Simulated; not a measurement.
# Tm2Si2O7, PBE: a self-consistent calculation at fixed positions

Program: an electronic-structure code (development build), plane waves with its own PAW datasets. The cell is strained, with displaced atoms. It was generated, and needn't be a real material.

## Input

Lengths are in Å, energies in eV and positions fractional. Keys for the starting density, mixing and convergence are left out.

```yaml
crystal:
  lattice:
    - [3.294828, 4.231886, 0.107937]
    - [3.250704, -4.198095, -0.109377]
    - [0.920579, -0.107368, -4.583959]
  atoms:
    - { symbol: Tm, position: [0.699837, 0.302894, 0.491215] }
    - { symbol: Tm, position: [0.312727, 0.695283, 0.496435] }
    - { symbol: Si, position: [0.212935, 0.221875, 0.077852] }
    - { symbol: Si, position: [0.780809, 0.793908, 0.920034] }
    - { symbol: O, position: [0.377752, 0.380445, 0.788384] }
    - { symbol: O, position: [0.611006, 0.620638, 0.212735] }
    - { symbol: O, position: [0.000439, 0.00809, 0.004434] }
    - { symbol: O, position: [0.386965, 0.073089, 0.279884] }
    - { symbol: O, position: [0.910824, 0.610093, 0.725317] }
    - { symbol: O, position: [0.620028, 0.897043, 0.718135] }
    - { symbol: O, position: [0.096506, 0.403222, 0.27202] }
kpoints:
  mp_grid: { grid: [4, 4, 4], shift: [0.5, 0.5, 0.0] }
magnetization:
  spin_polarized: false
scf:
  occupations: { method: fermi_dirac }
  lower_state_search: "off"
hamiltonian:
  pseudopotentials: { kind: paw }
  xc: pbe
basis:
  ecutwfc: 420
```

## Result

- Free energy: -31078.6753 eV per cell, -2825.3341 eV per atom (its zero depends on the PAW datasets)
- Energy extrapolated to zero smearing: -31078.2090 eV per cell
- Valence electrons: 96
- k-points at the start of the run: 32
- Spin: not polarised

Electrons near each atom are the smooth valence density's integral over a sphere (radii in Å: Tm 1.40, Si 1.40, O 0.95). The spheres may overlap, only waves up to 11 Å⁻¹ are summed, and the values aren't ionic charges.

| Atom | Electrons |
|---|---|
| Tm 1 | 21.14 |
| Tm 2 | 21.37 |
| Si 3 | 8.33 |
| Si 4 | 8.55 |
| O 5 | 5.97 |
| O 6 | 5.95 |
| O 7 | 6.14 |
| O 8 | 5.94 |
| O 9 | 5.84 |
| O 10 | 6.06 |
| O 11 | 5.91 |

Long-wave Fourier components of the smooth valence density, as its integral over the cell times exp(-iG·r), in electrons:

| h k l | d, Å | Re | Im |
|---|---|---|---|
| 1 0 0 | 5.154 | -14.3 | 0.21 |
| 0 1 0 | 5.055 | -13.9 | 0.90 |
| 0 0 1 | 4.579 | -29.9 | -1.59 |
| 1 -1 0 | 4.211 | -15.1 | 2.47 |
| 0 1 1 | 3.759 | 8.53 | -0.44 |
| 1 0 1 | 3.664 | 9.64 | 0.13 |
| 1 0 -1 | 3.224 | 20.8 | -1.36 |
| 1 1 0 | 3.208 | 17.1 | -1.32 |
| 1 -1 -1 | 3.180 | 34.9 | -2.79 |
| 0 1 -1 | 3.118 | 19.3 | -0.61 |
| 1 -1 1 | 3.025 | 33.4 | 1.33 |
| 1 1 1 | 2.912 | -35.8 | -0.81 |
| 2 -1 0 | 2.591 | 21.3 | -1.88 |
| 2 0 0 | 2.577 | -13.6 | 1.45 |

This state isn't known to be the ground state.
